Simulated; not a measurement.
# PdHg2Fe, PBE with spin-orbit coupling: a self-consistent calculation at fixed positions

Program: an electronic-structure code (development build), plane waves with its own PAW datasets. The cell is a known structure type with other elements put in, at an estimated volume. It was generated, and needn't be a real material.

## Input

Lengths are in Å, energies in eV and positions fractional. Keys for the starting density, mixing and convergence are left out.

```yaml
crystal:
  lattice:
    - [4.02573275, 0.0, 0.0]
    - [0.0, 4.02573275, 0.0]
    - [0.0, 0.0, 3.93842763]
  atoms:
    - { symbol: Pd, position: [0.0, 0.0, 0.0], spin: 1, spin_axis: [0.0, 0.0, 1.0] }
    - { symbol: Hg, position: [0.0, 0.5, 0.5] }
    - { symbol: Hg, position: [0.5, 0.0, 0.5] }
    - { symbol: Fe, position: [0.5, 0.5, 0.0], spin: -4, spin_axis: [0.0, 0.0, 1.0] }
kpoints:
  mp_grid: { grid: [5, 5, 5], shift: [0.0, 0.0, 0.0] }
magnetization:
  noncollinear: true
  spin_orbit: true
scf:
  occupations: { method: fermi_dirac }
hamiltonian:
  pseudopotentials: { kind: paw_fr }
  xc: pbe
basis:
  ecutwfc: 420
```

## Result

- Free energy: -39162.8003 eV per cell, -9790.7001 eV per atom (its zero depends on the PAW datasets)
- Energy extrapolated to zero smearing: -39162.7337 eV per cell
- Valence electrons: 74
- k-points at the start of the run: 18
- Spin: spinor wavefunctions
- Total spin moment of the cell: about (0.0, 0.0, -2.7) μB

Electrons near each atom are the smooth valence density's integral over a sphere (radii in Å: Pd 1.40, Hg 1.40, Fe 1.40). The spheres may overlap, only waves up to 11 Å⁻¹ are summed, and the values aren't ionic charges. The spin moments are the program's own, under a smooth weight round each atom that overlaps its neighbours', so an atom can show some of a neighbour's spin and they needn't add up to the total.

| Atom | Electrons | Spin moment (x, y, z), μB |
|---|---|---|
| Pd 1 | 17.38 | 0.00, 0.00, -0.03 |
| Hg 2 | 18.83 | 0.00, 0.00, 0.01 |
| Hg 3 | 18.83 | 0.00, 0.00, 0.01 |
| Fe 4 | 15.35 | 0.00, 0.00, -2.62 |

Long-wave Fourier components of the smooth valence density, as its integral over the cell times exp(-iG·r), in electrons:

| h k l | d, Å | Re | Im |
|---|---|---|---|
| 0 1 0 | 4.026 | 0.96 | 0.00 |
| 1 0 0 | 4.026 | 0.96 | 0.00 |
| 0 0 1 | 3.938 | -3.15 | 0.00 |
| 1 1 0 | 2.847 | -1.62 | 0.00 |
| 1 -1 0 | 2.847 | -1.62 | 0.00 |
| 0 1 1 | 2.815 | 0.09 | 0.00 |
| 0 1 -1 | 2.815 | 0.09 | 0.00 |
| 1 0 1 | 2.815 | 0.09 | 0.00 |
| 1 0 -1 | 2.815 | 0.09 | 0.00 |
| 1 1 1 | 2.307 | 37.4 | 0.00 |
| 1 1 -1 | 2.307 | 37.4 | 0.00 |
| 1 -1 1 | 2.307 | 37.4 | 0.00 |
| 1 -1 -1 | 2.307 | 37.4 | 0.00 |
| 0 2 0 | 2.013 | 31.5 | 0.00 |

This state isn't known to be the ground state.
